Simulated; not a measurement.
# Lu2ClP, revPBE: a self-consistent calculation at fixed positions

Program: an electronic-structure code (development build), plane waves with its own PAW datasets. The cell is a known structure type with other elements put in, at an estimated volume, with no exact symmetry. It was generated, and needn't be a real material.

## Input

Lengths are in Å, energies in eV and positions fractional. Keys for the starting density, mixing and convergence are left out.

```yaml
crystal:
  lattice:
    - [3.9604368, 0.04840787, -0.02182759]
    - [-1.9382961, 3.5264091, 0.09018084]
    - [-2.00370447, 1.31641357, 7.03539303]
  atoms:
    - { symbol: Lu, position: [0.228676, 0.772634, 0.685712] }
    - { symbol: Lu, position: [0.771183, 0.236058, 0.307464] }
    - { symbol: Cl, position: [0.998015, 0.998608, 0.001198] }
    - { symbol: P, position: [0.504937, 0.495, 0.494989] }
kpoints:
  mp_grid: { grid: [5, 5, 3], shift: [0.0, 0.5, 0.5] }
magnetization:
  spin_polarized: false
scf:
  occupations: { method: methfessel_paxton, width: 0.0146 }
  lower_state_search: "off"
hamiltonian:
  pseudopotentials: { kind: paw }
  xc: revpbe
basis:
  ecutwfc: 420
```

## Result

- Free energy: -31327.7691 eV per cell, -7831.9423 eV per atom (its zero depends on the PAW datasets)
- Energy extrapolated to zero smearing: -31327.7691 eV per cell
- Valence electrons: 62
- k-points at the start of the run: 38
- Spin: not polarised

Electrons near each atom are the smooth valence density's integral over a sphere (radii in Å: Lu 1.40, Cl 1.28, P 1.39). The spheres may overlap, only waves up to 11 Å⁻¹ are summed, and the values aren't ionic charges.

| Atom | Electrons |
|---|---|
| Lu 1 | 22.88 |
| Lu 2 | 22.90 |
| Cl 3 | 6.20 |
| P 4 | 4.84 |

Long-wave Fourier components of the smooth valence density, as its integral over the cell times exp(-iG·r), in electrons:

| h k l | d, Å | Re | Im |
|---|---|---|---|
| 0 0 1 | 6.992 | -15.4 | -0.56 |
| 0 0 2 | 3.496 | -20.0 | -1.06 |
| 0 1 0 | 3.472 | 6.10 | -0.16 |
| 1 0 0 | 3.453 | 6.75 | 0.14 |
| 0 1 1 | 3.407 | -28.9 | 0.37 |
| 1 -1 -1 | 3.395 | 6.72 | 0.29 |
| 1 0 -1 | 3.303 | -28.8 | 0.68 |
| 1 -1 0 | 3.223 | -28.6 | -1.08 |
| 1 0 1 | 2.924 | 34.4 | 0.66 |
| 1 -1 -2 | 2.909 | 34.2 | -0.59 |
| 0 1 -1 | 2.879 | 34.3 | -1.38 |
| 0 1 2 | 2.771 | 21.5 | 0.14 |
| 1 0 -2 | 2.669 | 20.5 | -0.59 |
| 1 -1 1 | 2.611 | 20.1 | 0.96 |

This state isn't known to be the ground state.
